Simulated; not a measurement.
# Be2H2, Hartree-Fock: a self-consistent calculation at fixed positions

Program: an electronic-structure code (development build), plane waves with its own PAW datasets. The cell is a known structure type with other elements put in, then strained and with its atoms displaced. It was generated, and needn't be a real material.

## Input

Lengths are in Å, energies in eV and positions fractional. Keys for the starting density, mixing and convergence are left out.

```yaml
crystal:
  lattice:
    - [2.501219, 0.060662, -0.04429]
    - [-1.198075, 2.347461, 0.107891]
    - [-0.071855, 0.16063, 4.357537]
  atoms:
    - { symbol: Be, position: [0.296652, 0.669801, 0.997882] }
    - { symbol: Be, position: [0.697811, 0.373549, 0.494533] }
    - { symbol: H, position: [0.328429, 0.675682, 0.367453] }
    - { symbol: H, position: [0.641893, 0.304557, 0.876202] }
kpoints:
  mp_grid: { grid: [5, 5, 3], shift: [0, 0, 0] }
magnetization:
  spin_polarized: false
scf:
  occupations: { method: fermi_dirac }
hamiltonian:
  pseudopotentials: { kind: paw }
  xc: hf
basis:
  ecutwfc: 420
```

## Result

The hybrid ran on the mesh above. Its free energy and density were then corrected to a 8×7×4 mesh, by adding the change that a PBE run showed between the two meshes.

- Free energy: -206.6840 eV per cell, -51.6710 eV per atom (its zero depends on the PAW datasets)
- Valence electrons: 6
- k-points at the start of the run: 38
- Spin: not polarised

Electrons near each atom are the smooth valence density's integral over a sphere (radii in Å: Be 1.31, H 0.66). The spheres may overlap, only waves up to 11 Å⁻¹ are summed, and the values aren't ionic charges.

| Atom | Electrons |
|---|---|
| Be 1 | 2.11 |
| Be 2 | 2.10 |
| H 3 | 0.77 |
| H 4 | 0.75 |

Long-wave Fourier components of the smooth valence density, as its integral over the cell times exp(-iG·r), in electrons:

| h k l | d, Å | Re | Im |
|---|---|---|---|
| 0 0 1 | 4.347 | 0.03 | -0.06 |
| 0 1 0 | 2.371 | -0.64 | 0.03 |
| 1 0 0 | 2.255 | -0.66 | -0.06 |
| 0 0 2 | 2.173 | 0.11 | 0.94 |
| 1 -1 0 | 2.167 | -0.64 | -0.03 |
| 0 1 1 | 2.149 | 0.72 | -0.42 |
| 0 1 -1 | 2.019 | -0.58 | -0.71 |
| 1 0 1 | 2.004 | -0.64 | 0.48 |
| 1 0 -1 | 2.000 | 0.52 | 0.63 |
| 1 -1 -1 | 1.993 | -0.61 | -0.56 |
| 1 -1 1 | 1.891 | 0.55 | -0.57 |
| 0 1 2 | 1.665 | 0.10 | -0.36 |
| 1 -1 -2 | 1.588 | 0.07 | 0.30 |
| 1 0 2 | 1.567 | 0.07 | -0.27 |

This state isn't known to be the ground state.
